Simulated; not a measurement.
# YO3, PBE: a self-consistent calculation at fixed positions

Program: an electronic-structure code (development build), plane waves with its own PAW datasets. The system is an isolated atom, molecule or cluster in a periodic box.

## Input

Lengths are in Å, energies in eV and positions fractional. Keys for the starting density, mixing and convergence are left out.

```yaml
crystal:
  lattice:
    - [11.003404, 0.0, 0.0]
    - [0.0, 9.819537, 0.0]
    - [0.0, 0.0, 11.325049]
  atoms:
    - { symbol: "Y", position: [0.482638082, 0.468677296, 0.480742067], spin: 0.25 }
    - { symbol: O, position: [0.568907278, 0.585904862, 0.644316057], spin: 0.25 }
    - { symbol: O, position: [0.363964751, 0.611787395, 0.373856223], spin: 0.25 }
    - { symbol: O, position: [0.636035249, 0.388212605, 0.355683943], spin: 0.25 }
kpoints:
  mp_grid: { grid: [1, 1, 1], shift: [0.0, 0.0, 0.0] }
magnetization:
  spin_polarized: true
scf:
  occupations: { method: methfessel_paxton, width: 0.0226 }
hamiltonian:
  pseudopotentials: { kind: paw }
  xc: pbe
basis:
  ecutwfc: 420
```

## Result

- Free energy: -5543.1716 eV per cell, -1385.7929 eV per atom (its zero depends on the PAW datasets)
- Energy extrapolated to zero smearing: -5543.1716 eV per cell
- Valence electrons: 29
- k-points at the start of the run: 1
- Spin: collinear
- Total spin moment of the cell: about 3.0 μB

Electrons near each atom are the smooth valence density's integral over a sphere (radii in Å: Y 1.40, O 0.95). The spheres may overlap, only waves up to 11 Å⁻¹ are summed, and the values aren't ionic charges. The spin moments are the program's own, from other spheres that don't overlap.

| Atom | Electrons | Spin moment, μB |
|---|---|---|
| Y 1 | 8.77 | -0.05 |
| O 2 | 5.27 | 0.97 |
| O 3 | 5.31 | 0.86 |
| O 4 | 5.28 | 0.94 |

Long-wave Fourier components of the smooth valence density, as its integral over the cell times exp(-iG·r), in electrons:

| h k l | d, Å | Re | Im |
|---|---|---|---|
| 0 0 1 | 11.325 | -21.2 | -5.64 |
| 1 0 0 | 11.003 | -23.0 | 1.67 |
| 0 1 0 | 9.819 | -23.7 | 1.51 |
| 1 0 1 | 7.892 | 15.5 | 2.44 |
| 1 0 -1 | 7.892 | 19.1 | -2.98 |
| 0 1 1 | 7.419 | 14.8 | 3.23 |
| 0 1 -1 | 7.419 | 20.6 | -4.51 |
| 1 1 0 | 7.326 | 23.5 | -2.42 |
| 1 -1 0 | 7.326 | 14.7 | -0.05 |
| 1 1 1 | 6.151 | -13.5 | -6.55 |
| 1 1 -1 | 6.151 | -21.5 | 7.49 |
| 1 -1 1 | 6.151 | -12.8 | 3.28 |
| 1 -1 -1 | 6.151 | -10.9 | -3.74 |
| 0 0 2 | 5.662 | 4.93 | 7.85 |

This state isn't known to be the ground state.
